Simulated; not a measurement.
# F5Pb2Rb, a composed functional: a self-consistent calculation at fixed positions

Program: an electronic-structure code (development build), plane waves with its own PAW datasets. The cell is a known structure type with other elements put in, at an estimated volume, with no exact symmetry. It was generated, and needn't be a real material.

## Input

Lengths are in Å, energies in eV and positions fractional. Keys for the starting density, mixing and convergence are left out.

```yaml
crystal:
  lattice:
    - [4.453034, 2.629194, 0.0]
    - [4.49434, -2.629194, 0.0]
    - [0.119758, -0.038581, -6.860741]
  atoms:
    - { symbol: F, position: [0.323, 0.315, 0.2] }
    - { symbol: F, position: [0.584, 0.916, 0.475] }
    - { symbol: Pb, position: [0.695, 0.605, 0.587] }
    - { symbol: F, position: [0.661, 0.673, 0.825] }
    - { symbol: F, position: [0.034, 0.366, 0.533] }
    - { symbol: Pb, position: [0.36, 0.26, 0.437] }
    - { symbol: F, position: [0.47, 0.48, 0.53] }
    - { symbol: Rb, position: [0.0, 0.0, 0.0] }
kpoints:
  mp_grid: { grid: [2, 2, 2], shift: [0, 0, 0] }
magnetization:
  spin_polarized: false
scf:
  occupations: { method: cold, width: 0.0514 }
hamiltonian:
  pseudopotentials: { kind: paw }
  xc: { preset: r2scan0, exx: 0.341 }
basis:
  ecutwfc: 500
```

## Result

The hybrid ran on the mesh above. Its free energy and density were then corrected to a 4×4×3 mesh, by adding the change that an r2SCAN run showed between the two meshes.

- Free energy: -31119.5128 eV per cell, -3889.9391 eV per atom (its zero depends on the PAW datasets)
- Valence electrons: 72
- k-points at the start of the run: 8
- Spin: not polarised

Electrons near each atom are the smooth valence density's integral over a sphere (radii in Å: F 0.96, Pb 1.40, Rb 1.40). The spheres may overlap, only waves up to 11 Å⁻¹ are summed, and the values aren't ionic charges.

| Atom | Electrons |
|---|---|
| F 1 | 7.08 |
| F 2 | 7.55 |
| Pb 3 | 16.49 |
| F 4 | 7.05 |
| F 5 | 7.50 |
| Pb 6 | 16.54 |
| F 7 | 7.45 |
| Rb 8 | 7.45 |

Long-wave Fourier components of the smooth valence density, as its integral over the cell times exp(-iG·r), in electrons:

| h k l | d, Å | Re | Im |
|---|---|---|---|
| 0 0 1 | 6.861 | -28.4 | 2.79 |
| 0 1 0 | 4.549 | -13.0 | -6.42 |
| 1 0 0 | 4.518 | -15.4 | 2.10 |
| 1 1 0 | 4.473 | -17.0 | -5.04 |
| 0 1 1 | 3.815 | -0.45 | 0.02 |
| 1 0 1 | 3.780 | 0.08 | 0.38 |
| 1 1 1 | 3.777 | 32.4 | 5.35 |
| 0 1 -1 | 3.767 | 29.3 | 12.8 |
| 1 0 -1 | 3.766 | 31.9 | -2.03 |
| 1 1 -1 | 3.717 | -0.21 | -0.79 |
| 0 0 2 | 3.430 | 22.6 | -2.87 |
| 0 1 2 | 2.757 | -0.39 | 5.09 |
| 1 1 2 | 2.745 | -4.37 | -5.09 |
| 1 0 2 | 2.737 | 0.05 | -2.45 |

This state isn't known to be the ground state.
